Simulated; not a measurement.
# TbRu2Si2, PBE: a self-consistent calculation at fixed positions

Program: an electronic-structure code (development build), plane waves with its own PAW datasets. The cell is a known structure type with other elements put in, then strained and with its atoms displaced. It was generated, and needn't be a real material.

## Input

Lengths are in Å, energies in eV and positions fractional. Keys for the starting density, mixing and convergence are left out.

```yaml
crystal:
  lattice:
    - [-0.005415, 4.050407, -0.003845]
    - [4.0554, -0.005415, 0.018577]
    - [2.00206, 2.027243, -5.003227]
  atoms:
    - { symbol: Tb, position: [0.975397, 0.972473, 0.026036] }
    - { symbol: Ru, position: [0.797304, 0.330742, 0.505184] }
    - { symbol: Ru, position: [0.324094, 0.729946, 0.53157] }
    - { symbol: Si, position: [0.381926, 0.398816, 0.186327] }
    - { symbol: Si, position: [0.571611, 0.607408, 0.777543] }
kpoints:
  mp_grid: { grid: [5, 5, 4], shift: [0.0, 0.5, 0.0] }
magnetization:
  spin_polarized: false
scf:
  occupations: { method: fermi_dirac }
  lower_state_search: "off"
hamiltonian:
  pseudopotentials: { kind: paw }
  xc: pbe
basis:
  ecutwfc: 420
```

## Result

- Free energy: -22967.6875 eV per cell, -4593.5375 eV per atom (its zero depends on the PAW datasets)
- Energy extrapolated to zero smearing: -22967.2664 eV per cell
- Valence electrons: 59
- k-points at the start of the run: 51
- Spin: not polarised

Electrons near each atom are the smooth valence density's integral over a sphere (radii in Å: Tb 1.40, Ru 1.40, Si 1.40). The spheres may overlap, only waves up to 11 Å⁻¹ are summed, and the values aren't ionic charges.

| Atom | Electrons |
|---|---|
| Tb 1 | 16.96 |
| Ru 2 | 15.42 |
| Ru 3 | 15.57 |
| Si 4 | 3.87 |
| Si 5 | 5.09 |

Long-wave Fourier components of the smooth valence density, as its integral over the cell times exp(-iG·r), in electrons:

| h k l | d, Å | Re | Im |
|---|---|---|---|
| 0 0 1 | 5.010 | -9.45 | 0.72 |
| 0 1 0 | 3.771 | 3.36 | 3.80 |
| 1 0 1 | 3.758 | 14.3 | -2.73 |
| 1 0 0 | 3.753 | 8.58 | 2.36 |
| 0 1 1 | 3.747 | 15.7 | -1.80 |
| 1 -1 0 | 2.870 | -3.61 | 3.43 |
| 1 1 1 | 2.862 | -1.16 | 14.1 |
| 0 1 -1 | 2.590 | 16.6 | 2.86 |
| 1 0 2 | 2.579 | 7.10 | 0.88 |
| 1 0 -1 | 2.575 | 10.0 | 3.27 |
| 0 1 2 | 2.567 | 8.20 | -0.42 |
| 0 0 2 | 2.505 | 23.7 | -7.08 |
| 1 -1 1 | 2.498 | 23.4 | -5.98 |
| 1 1 0 | 2.491 | 22.7 | -5.22 |

This state isn't known to be the ground state.
